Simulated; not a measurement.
# Ba2O6Sb2, a composed functional: a self-consistent calculation at fixed positions

Program: an electronic-structure code (development build), plane waves with its own PAW datasets. The cell is a known structure type with other elements put in, then strained and with its atoms displaced. It was generated, and needn't be a real material.

## Input

Lengths are in Å, energies in eV and positions fractional. Keys for the starting density, mixing and convergence are left out.

```yaml
crystal:
  lattice:
    - [2.997277, 3.077829, 4.440614]
    - [2.974315, -2.989515, 4.394368]
    - [3.139225, 3.012664, -4.46473]
  atoms:
    - { symbol: Ba, position: [0.248217, 0.499135, 0.253449] }
    - { symbol: Ba, position: [0.743139, 0.498046, 0.740978] }
    - { symbol: O, position: [0.252544, 0.073251, 0.812627] }
    - { symbol: O, position: [0.742972, 0.922419, 0.192993] }
    - { symbol: Sb, position: [0.995409, 0.004747, 0.00088] }
    - { symbol: O, position: [0.211583, 0.009161, 0.297401] }
    - { symbol: O, position: [0.280464, 0.492184, 0.701894] }
    - { symbol: O, position: [0.781289, 0.996223, 0.703786] }
    - { symbol: O, position: [0.70934, 0.508752, 0.292487] }
    - { symbol: Sb, position: [0.495167, 0.008208, 0.511717] }
kpoints:
  mp_grid: { grid: [4, 4, 4], shift: [0.0, 0.0, 0.5] }
magnetization:
  spin_polarized: false
scf:
  occupations: { method: fermi_dirac, width: 0.0141 }
  lower_state_search: "off"
hamiltonian:
  pseudopotentials: { kind: paw }
  xc: { exchange: r2scan, correlation: pbe }
basis:
  ecutwfc: 500
```

## Result

- Free energy: -28342.4990 eV per cell, -2834.2499 eV per atom (its zero depends on the PAW datasets)
- Energy extrapolated to zero smearing: -28342.4990 eV per cell
- Valence electrons: 86
- k-points at the start of the run: 32
- Spin: not polarised

Electrons near each atom are the smooth valence density's integral over a sphere (radii in Å: Ba 1.40, O 0.95, Sb 1.40). The spheres may overlap, only waves up to 11 Å⁻¹ are summed, and the values aren't ionic charges.

| Atom | Electrons |
|---|---|
| Ba 1 | 7.35 |
| Ba 2 | 7.35 |
| O 3 | 5.65 |
| O 4 | 5.63 |
| Sb 5 | 12.87 |
| O 6 | 5.65 |
| O 7 | 5.68 |
| O 8 | 5.68 |
| O 9 | 5.67 |
| Sb 10 | 13.08 |

Long-wave Fourier components of the smooth valence density, as its integral over the cell times exp(-iG·r), in electrons:

| h k l | d, Å | Re | Im |
|---|---|---|---|
| 0 0 1 | 5.104 | -2.72 | 0.62 |
| 1 0 0 | 5.049 | -0.54 | -0.05 |
| 0 1 -1 | 4.979 | -0.81 | -0.56 |
| 1 1 0 | 4.975 | -1.21 | 0.16 |
| 1 1 -1 | 4.451 | 19.2 | 0.13 |
| 1 0 1 | 4.323 | 20.5 | -0.41 |
| 0 1 0 | 4.289 | 20.2 | -1.00 |
| 1 0 -1 | 3.136 | 16.5 | 1.13 |
| 0 1 -2 | 3.115 | 16.3 | -0.18 |
| 2 1 0 | 3.088 | 17.0 | 0.74 |
| 1 1 1 | 3.056 | 12.2 | -0.90 |
| 1 2 -1 | 3.043 | 16.9 | -0.60 |
| 1 -1 1 | 3.033 | 15.3 | -0.18 |
| 1 1 -2 | 2.699 | -13.2 | -1.11 |

This state isn't known to be the ground state.
